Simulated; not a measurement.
# SrSe4, r2SCAN: a self-consistent calculation at fixed positions

Program: an electronic-structure code (development build), plane waves with its own PAW datasets. The system is an isolated atom, molecule or cluster in a periodic box.

## Input

Lengths are in Å, energies in eV and positions fractional. Keys for the starting density, mixing and convergence are left out.

```yaml
crystal:
  lattice:
    - [15.962909, 0.0, 0.0]
    - [0.0, 14.73838, 0.0]
    - [0.0, 0.0, 17.121155]
  atoms:
    - { symbol: Sr, position: [0.503795327, 0.538211294, 0.507851814] }
    - { symbol: Se, position: [0.633121962, 0.416567343, 0.56513036] }
    - { symbol: Se, position: [0.463028288, 0.602640137, 0.657941268] }
    - { symbol: Se, position: [0.542245689, 0.47038035, 0.342058732] }
    - { symbol: Se, position: [0.366878038, 0.397359863, 0.52158059] }
kpoints:
  mp_grid: { grid: [1, 1, 1], shift: [0.0, 0.0, 0.0] }
magnetization:
  spin_polarized: false
scf:
  occupations: { method: methfessel_paxton, width: 0.1339 }
  lower_state_search: "off"
hamiltonian:
  pseudopotentials: { kind: paw }
  xc: r2scan
basis:
  ecutwfc: 500
```

## Result

- Free energy: -25461.3993 eV per cell, -5092.2799 eV per atom (its zero depends on the PAW datasets)
- Energy extrapolated to zero smearing: -25461.3851 eV per cell
- Valence electrons: 74
- k-points at the start of the run: 1
- Spin: not polarised

Electrons near each atom are the smooth valence density's integral over a sphere (radii in Å: Sr 1.40, Se 1.40). The spheres may overlap, only waves up to 11 Å⁻¹ are summed, and the values aren't ionic charges.

| Atom | Electrons |
|---|---|
| Sr 1 | 8.06 |
| Se 2 | 14.61 |
| Se 3 | 14.66 |
| Se 4 | 14.60 |
| Se 5 | 14.58 |

Long-wave Fourier components of the smooth valence density, as its integral over the cell times exp(-iG·r), in electrons:

| h k l | d, Å | Re | Im |
|---|---|---|---|
| 0 0 1 | 17.121 | -56.9 | 8.97 |
| 1 0 0 | 15.963 | -61.2 | 0.73 |
| 0 1 0 | 14.738 | -63.4 | -8.74 |
| 1 0 1 | 11.675 | 48.9 | -5.81 |
| 1 0 -1 | 11.675 | 42.1 | 6.52 |
| 0 1 1 | 11.170 | 42.5 | 5.73 |
| 0 1 -1 | 11.170 | 54.5 | 16.0 |
| 1 1 0 | 10.829 | 54.5 | 1.00 |
| 1 -1 0 | 10.829 | 51.1 | -5.24 |
| 1 1 1 | 9.152 | -35.0 | 0.82 |
| 1 1 -1 | 9.152 | -43.2 | -9.98 |
| 1 -1 1 | 9.152 | -49.2 | 6.71 |
| 1 -1 -1 | 9.152 | -29.1 | 5.87 |
| 0 0 2 | 8.561 | 21.2 | -16.1 |

This state isn't known to be the ground state.
